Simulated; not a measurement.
# HfB2N2Zn2Li2, PBE: a self-consistent calculation at fixed positions

Program: an electronic-structure code (development build), plane waves with its own PAW datasets. The cell is a stack of two films. It was generated, and needn't be a real material.

## Input

Lengths are in Å, energies in eV and positions fractional. Keys for the starting density, mixing and convergence are left out.

```yaml
crystal:
  lattice:
    - [3.275898, 0.095634, 0.054056]
    - [-1.72077, -2.849754, 0.038622]
    - [0.162986, -0.228566, 9.717913]
  atoms:
    - { symbol: Hf, position: [0.241994, 0.523062, 0.084434] }
    - { symbol: B, position: [0.902327, 0.846885, 0.232873] }
    - { symbol: B, position: [0.56224, 0.200292, 0.231954] }
    - { symbol: "N", position: [0.706892, 0.965157, 0.483636] }
    - { symbol: "N", position: [0.067288, 0.676262, 0.802959] }
    - { symbol: Zn, position: [0.439786, 0.320708, 0.412114] }
    - { symbol: Zn, position: [0.764692, 0.975465, 0.712414] }
    - { symbol: Li, position: [0.090266, 0.647615, 0.566453] }
    - { symbol: Li, position: [0.508427, 0.370404, 0.852815] }
kpoints:
  mp_grid: { grid: [6, 6, 2], shift: [0.5, 0.5, 0.0] }
magnetization:
  spin_polarized: false
scf:
  occupations: { method: fermi_dirac }
  lower_state_search: "off"
hamiltonian:
  pseudopotentials: { kind: paw }
  xc: pbe
basis:
  ecutwfc: 420
```

## Result

- Free energy: -23847.1202 eV per cell, -2649.6800 eV per atom (its zero depends on the PAW datasets)
- Energy extrapolated to zero smearing: -23847.0745 eV per cell
- Valence electrons: 72
- k-points at the start of the run: 36
- Spin: not polarised

Electrons near each atom are the smooth valence density's integral over a sphere (radii in Å: Hf 1.40, B 1.15, N 1.02, Zn 1.40, Li 1.40). The spheres may overlap, only waves up to 11 Å⁻¹ are summed, and the values aren't ionic charges.

| Atom | Electrons |
|---|---|
| Hf 1 | 24.29 |
| B 2 | 3.16 |
| B 3 | 3.36 |
| N 4 | 4.90 |
| N 5 | 4.88 |
| Zn 6 | 12.30 |
| Zn 7 | 11.85 |
| Li 8 | 4.02 |
| Li 9 | 4.73 |

Long-wave Fourier components of the smooth valence density, as its integral over the cell times exp(-iG·r), in electrons:

| h k l | d, Å | Re | Im |
|---|---|---|---|
| 0 0 1 | 9.705 | 5.43 | -5.49 |
| 0 0 2 | 4.853 | 3.51 | -11.5 |
| 0 0 3 | 3.235 | -4.29 | -31.3 |
| 1 -1 0 | 2.900 | 1.75 | 16.6 |
| 0 1 0 | 2.796 | -11.3 | -0.13 |
| 1 -1 1 | 2.783 | -6.64 | 10.4 |
| 1 -1 -1 | 2.773 | -6.52 | 14.4 |
| 1 0 0 | 2.752 | -4.23 | -9.15 |
| 0 1 1 | 2.722 | -22.0 | 19.4 |
| 1 0 1 | 2.686 | -8.29 | -9.16 |
| 0 1 -1 | 2.653 | -9.52 | -7.44 |
| 1 0 -1 | 2.611 | 20.2 | -21.2 |
| 1 -1 2 | 2.496 | 21.4 | 11.2 |
| 1 -1 -2 | 2.482 | -22.6 | -3.65 |

This state isn't known to be the ground state.
